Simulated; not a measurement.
# TeAu2S2, HSE06 with spin-orbit coupling: a self-consistent calculation at fixed positions

Program: an electronic-structure code (development build), plane waves with its own PAW datasets. The cell is a known structure type with other elements put in, at an estimated volume. It was generated, and needn't be a real material.

## Input

Lengths are in Å, energies in eV and positions fractional. Keys for the starting density, mixing and convergence are left out.

```yaml
crystal:
  lattice:
    - [4.293917, 0.0, 0.0]
    - [-2.146959, 3.718644, 0.0]
    - [0.0, 0.0, 7.042964]
  atoms:
    - { symbol: Te, position: [0.0, 0.0, 0.0] }
    - { symbol: Au, position: [0.3333, 0.6667, 0.6225] }
    - { symbol: Au, position: [0.6667, 0.3333, 0.3775] }
    - { symbol: S, position: [0.3333, 0.6667, 0.2529] }
    - { symbol: S, position: [0.6667, 0.3333, 0.7471] }
kpoints:
  mp_grid: { grid: [3, 3, 2], shift: [0, 0, 0] }
magnetization:
  noncollinear: true
  spin_orbit: true
scf:
  occupations: { method: fermi_dirac, width: 0.1395 }
hamiltonian:
  pseudopotentials: { kind: paw_fr }
  xc: hse06
basis:
  ecutwfc: 420
```

## Result

The hybrid ran on the mesh above. Its free energy and density were then corrected to a 5×5×3 mesh, by adding the change that a PBE run showed between the two meshes.

- Free energy: -35115.9912 eV per cell, -7023.1982 eV per atom (its zero depends on the PAW datasets)
- Valence electrons: 66
- k-points at the start of the run: 8
- Spin: spinor wavefunctions, with every site's spin moment under 0.01 μB

Electrons near each atom are the smooth valence density's integral over a sphere (radii in Å: Te 1.40, Au 1.40, S 1.32). The spheres may overlap, only waves up to 11 Å⁻¹ are summed, and the values aren't ionic charges.

| Atom | Electrons |
|---|---|
| Te 1 | 13.76 |
| Au 2 | 17.78 |
| Au 3 | 17.78 |
| S 4 | 5.18 |
| S 5 | 5.18 |

Long-wave Fourier components of the smooth valence density, as its integral over the cell times exp(-iG·r), in electrons:

| h k l | d, Å | Re | Im |
|---|---|---|---|
| 0 0 1 | 7.043 | -10.8 | 0.00 |
| 0 1 0 | 3.719 | -6.23 | 0.00 |
| 1 0 0 | 3.719 | -6.23 | 0.00 |
| 1 -1 0 | 3.719 | -6.26 | 0.00 |
| 0 0 2 | 3.522 | 4.93 | 0.00 |
| 0 1 1 | 3.288 | 8.95 | 0.00 |
| 0 1 -1 | 3.288 | 29.2 | 0.00 |
| 1 0 1 | 3.288 | 29.2 | 0.00 |
| 1 0 -1 | 3.288 | 8.95 | 0.00 |
| 1 -1 1 | 3.288 | 8.97 | 0.00 |
| 1 -1 -1 | 3.288 | 29.2 | 0.00 |
| 0 1 2 | 2.557 | 26.7 | 0.00 |
| 0 1 -2 | 2.557 | -7.76 | 0.00 |
| 1 0 2 | 2.557 | -7.76 | 0.00 |

This state isn't known to be the ground state.
